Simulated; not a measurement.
# NiMnF6, PBE +U with spin-orbit coupling: a self-consistent calculation at fixed positions

Program: an electronic-structure code (development build), plane waves with its own PAW datasets. The cell is a known structure type with other elements put in, at an estimated volume. It was generated, and needn't be a real material.

## Input

Lengths are in Å, energies in eV and positions fractional. Keys for the starting density, mixing and convergence are left out.

```yaml
crystal:
  lattice:
    - [2.441982, 4.229635, 0.0]
    - [-2.441982, 4.229635, 0.0]
    - [-2.441982, 1.409875, 4.348994]
  atoms:
    - { symbol: Ni, position: [0.5, 0.0, 0.5], spin: 2, spin_axis: [-0.47114, 0.27201, 0.83907] }
    - { symbol: Mn, position: [0.0, 0.0, 0.0], spin: -4.5, spin_axis: [-0.47114, 0.27201, 0.83907] }
    - { symbol: F, position: [0.421, 0.56, 0.249] }
    - { symbol: F, position: [0.019, 0.172, 0.249] }
    - { symbol: F, position: [0.809, 0.77, 0.249] }
    - { symbol: F, position: [0.579, 0.44, 0.751] }
    - { symbol: F, position: [0.981, 0.828, 0.751] }
    - { symbol: F, position: [0.191, 0.23, 0.751] }
kpoints:
  mp_grid: { grid: [5, 5, 4], shift: [0.0, 0.0, 0.0] }
magnetization:
  noncollinear: true
  spin_orbit: true
scf:
  occupations: { method: fermi_dirac, width: 0.0133 }
hamiltonian:
  pseudopotentials: { kind: paw_fr }
  xc: pbe
  hubbard:
    projectors: all-electron-ortho-atomic
    sites:
      - { species: Mn, l: d, u: 3.32, j: 0.78 }
      - { species: Ni, l: d, u: 6.93, j: 0.68 }
basis:
  ecutwfc: 420
```

## Result

- Free energy: -14586.2117 eV per cell, -1823.2765 eV per atom (its zero depends on the PAW datasets)
- Energy extrapolated to zero smearing: -14586.2117 eV per cell
- Valence electrons: 75
- k-points at the start of the run: 51
- Spin: spinor wavefunctions
- Total spin moment of the cell: about (0.5, -0.3, -0.8) μB

Electrons near each atom are the smooth valence density's integral over a sphere (radii in Å: Ni 1.38, Mn 1.40, F 0.96). The spheres may overlap, only waves up to 11 Å⁻¹ are summed, and the values aren't ionic charges. The spin moments are the program's own, under a smooth weight round each atom that overlaps its neighbours', so an atom can show some of a neighbour's spin and they needn't add up to the total.

| Atom | Electrons | Spin moment (x, y, z), μB |
|---|---|---|
| Ni 1 | 16.63 | -0.88, 0.56, 1.43 |
| Mn 2 | 15.72 | 1.31, -0.83, -2.12 |
| F 3 | 6.69 | 0.07, -0.05, -0.12 |
| F 4 | 6.69 | 0.07, -0.05, -0.12 |
| F 5 | 6.69 | 0.07, -0.05, -0.12 |
| F 6 | 6.69 | 0.07, -0.05, -0.12 |
| F 7 | 6.69 | 0.07, -0.05, -0.12 |
| F 8 | 6.69 | 0.07, -0.05, -0.12 |

Eigenvalues of the Hubbard occupation matrices (spin and orbital together):

- Ni 1 3d: 0.06 0.06 1.00 1.00 1.00 1.00 1.00 1.00 1.00 1.00
- Mn 2 3d: 0.12 0.12 0.14 0.32 0.32 0.41 0.41 0.99 0.99 0.99

Long-wave Fourier components of the smooth valence density, as its integral over the cell times exp(-iG·r), in electrons:

| h k l | d, Å | Re | Im |
|---|---|---|---|
| 0 0 1 | 4.349 | -2.93 | 0.00 |
| 1 1 0 | 4.024 | 2.63 | 0.00 |
| 0 1 1 | 4.024 | 2.63 | 0.00 |
| 1 0 0 | 4.024 | 2.63 | 0.00 |
| 0 1 0 | 3.549 | 21.2 | 0.00 |
| 1 0 -1 | 3.549 | 21.2 | 0.00 |
| 1 1 1 | 3.549 | 21.2 | 0.00 |
| 1 1 -1 | 2.583 | 24.8 | 0.00 |
| 0 1 2 | 2.583 | 24.8 | 0.00 |
| 1 0 1 | 2.583 | 24.8 | 0.00 |
| 1 -1 -1 | 2.442 | 8.09 | 0.00 |
| 1 2 1 | 2.442 | 8.09 | 0.00 |
| 2 1 0 | 2.442 | 8.09 | 0.00 |
| 0 1 -1 | 2.221 | -7.47 | 0.00 |

This state isn't known to be the ground state.
